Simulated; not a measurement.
# HF2Na, r2SCAN: a self-consistent calculation at fixed positions

Program: an electronic-structure code (development build), plane waves with its own PAW datasets. The cell is disordered. It was generated, and needn't be a real material.

## Input

Lengths are in Å, energies in eV and positions fractional. Keys for the starting density, mixing and convergence are left out.

```yaml
crystal:
  lattice:
    - [3.880461, 0.089854, -0.418509]
    - [0.071746, 3.984346, -0.190897]
    - [-0.251196, -1.080921, 3.51019]
  atoms:
    - { symbol: H, position: [0.621927, 0.220352, 0.476324] }
    - { symbol: F, position: [0.374162, 0.989461, 0.648596] }
    - { symbol: F, position: [0.250909, 0.096932, 0.173855] }
    - { symbol: Na, position: [0.810038, 0.613932, 0.164465] }
kpoints:
  mp_grid: { grid: [5, 5, 5], shift: [0.0, 0.5, 0.5] }
magnetization:
  spin_polarized: false
scf:
  occupations: { method: cold, width: 0.0196 }
  lower_state_search: "off"
hamiltonian:
  pseudopotentials: { kind: paw }
  xc: r2scan
basis:
  ecutwfc: 500
```

## Result

- Free energy: -3120.4746 eV per cell, -780.1186 eV per atom (its zero depends on the PAW datasets)
- Energy extrapolated to zero smearing: -3120.4746 eV per cell
- Valence electrons: 24
- k-points at the start of the run: 63
- Spin: not polarised

Electrons near each atom are the smooth valence density's integral over a sphere (radii in Å: H 0.66, F 0.96, Na 1.40). The spheres may overlap, only waves up to 11 Å⁻¹ are summed, and the values aren't ionic charges.

| Atom | Electrons |
|---|---|
| H 1 | 0.41 |
| F 2 | 6.59 |
| F 3 | 6.60 |
| Na 4 | 8.13 |

Long-wave Fourier components of the smooth valence density, as its integral over the cell times exp(-iG·r), in electrons:

| h k l | d, Å | Re | Im |
|---|---|---|---|
| 1 0 0 | 3.842 | -2.12 | -3.31 |
| 0 1 0 | 3.751 | 5.70 | 1.04 |
| 0 0 1 | 3.411 | 2.23 | -6.58 |
| 0 1 -1 | 3.097 | -4.49 | -3.76 |
| 1 0 -1 | 2.800 | 0.21 | 7.57 |
| 1 -1 0 | 2.705 | 0.84 | -13.8 |
| 1 1 0 | 2.664 | -11.6 | -10.5 |
| 1 1 -1 | 2.600 | 0.57 | -6.12 |
| 1 0 1 | 2.358 | 6.62 | -2.06 |
| 1 -1 1 | 2.258 | -1.24 | -9.13 |
| 0 1 1 | 2.183 | -2.44 | 4.91 |
| 1 -1 -1 | 2.003 | 9.08 | 3.45 |
| 0 2 -1 | 1.944 | 6.99 | -5.78 |
| 2 0 0 | 1.921 | -7.52 | 7.04 |

This state isn't known to be the ground state.
